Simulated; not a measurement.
# Nb2Cr4, r2SCAN: a self-consistent calculation at fixed positions

Program: an electronic-structure code (development build), plane waves with its own PAW datasets. The cell is strained, with displaced atoms. It was generated, and needn't be a real material.

## Input

Lengths are in Å, energies in eV and positions fractional. Keys for the starting density, mixing and convergence are left out.

```yaml
crystal:
  lattice:
    - [0.077636, 3.559644, 3.573122]
    - [3.556173, 0.147773, 3.502985]
    - [3.620843, 3.554178, 0.083103]
  atoms:
    - { symbol: Nb, position: [0.991742, 0.943732, 0.039726] }
    - { symbol: Nb, position: [0.235493, 0.261069, 0.243586] }
    - { symbol: Cr, position: [0.606045, 0.598241, 0.636588] }
    - { symbol: Cr, position: [0.127634, 0.630007, 0.57589] }
    - { symbol: Cr, position: [0.632965, 0.611232, 0.106108] }
    - { symbol: Cr, position: [0.646336, 0.129702, 0.638219] }
kpoints:
  mp_grid: { grid: [5, 5, 5], shift: [0.0, 0.5, 0.0] }
magnetization:
  spin_polarized: false
scf:
  occupations: { method: methfessel_paxton, width: 0.0112 }
  lower_state_search: "off"
hamiltonian:
  pseudopotentials: { kind: paw }
  xc: r2scan
basis:
  ecutwfc: 500
```

## Result

- Free energy: -22656.0490 eV per cell, -3776.0082 eV per atom (its zero depends on the PAW datasets)
- Energy extrapolated to zero smearing: -22656.0490 eV per cell
- Valence electrons: 82
- k-points at the start of the run: 63
- Spin: not polarised

Electrons near each atom are the smooth valence density's integral over a sphere (radii in Å: Nb 1.40, Cr 1.40). The spheres may overlap, only waves up to 11 Å⁻¹ are summed, and the values aren't ionic charges.

| Atom | Electrons |
|---|---|
| Nb 1 | 11.38 |
| Nb 2 | 11.35 |
| Cr 3 | 13.88 |
| Cr 4 | 13.87 |
| Cr 5 | 13.84 |
| Cr 6 | 13.92 |

Long-wave Fourier components of the smooth valence density, as its integral over the cell times exp(-iG·r), in electrons:

| h k l | d, Å | Re | Im |
|---|---|---|---|
| 1 1 1 | 4.171 | -7.41 | -4.62 |
| 1 0 0 | 4.051 | -5.46 | 7.54 |
| 0 0 1 | 4.040 | -6.57 | 3.99 |
| 0 1 0 | 3.942 | -9.77 | 7.75 |
| 0 1 1 | 3.547 | 2.88 | 1.23 |
| 1 1 0 | 3.494 | 4.88 | 3.25 |
| 1 0 1 | 3.478 | -5.54 | -2.83 |
| 1 1 2 | 2.535 | 9.47 | -1.61 |
| 2 1 1 | 2.521 | 10.7 | -4.97 |
| 1 2 1 | 2.492 | 10.4 | 5.50 |
| 1 0 -1 | 2.486 | 10.7 | 6.94 |
| 1 -1 0 | 2.435 | 9.90 | -1.49 |
| 0 1 -1 | 2.413 | 8.48 | 1.42 |
| 1 2 2 | 2.167 | 13.1 | -14.1 |

This state isn't known to be the ground state.
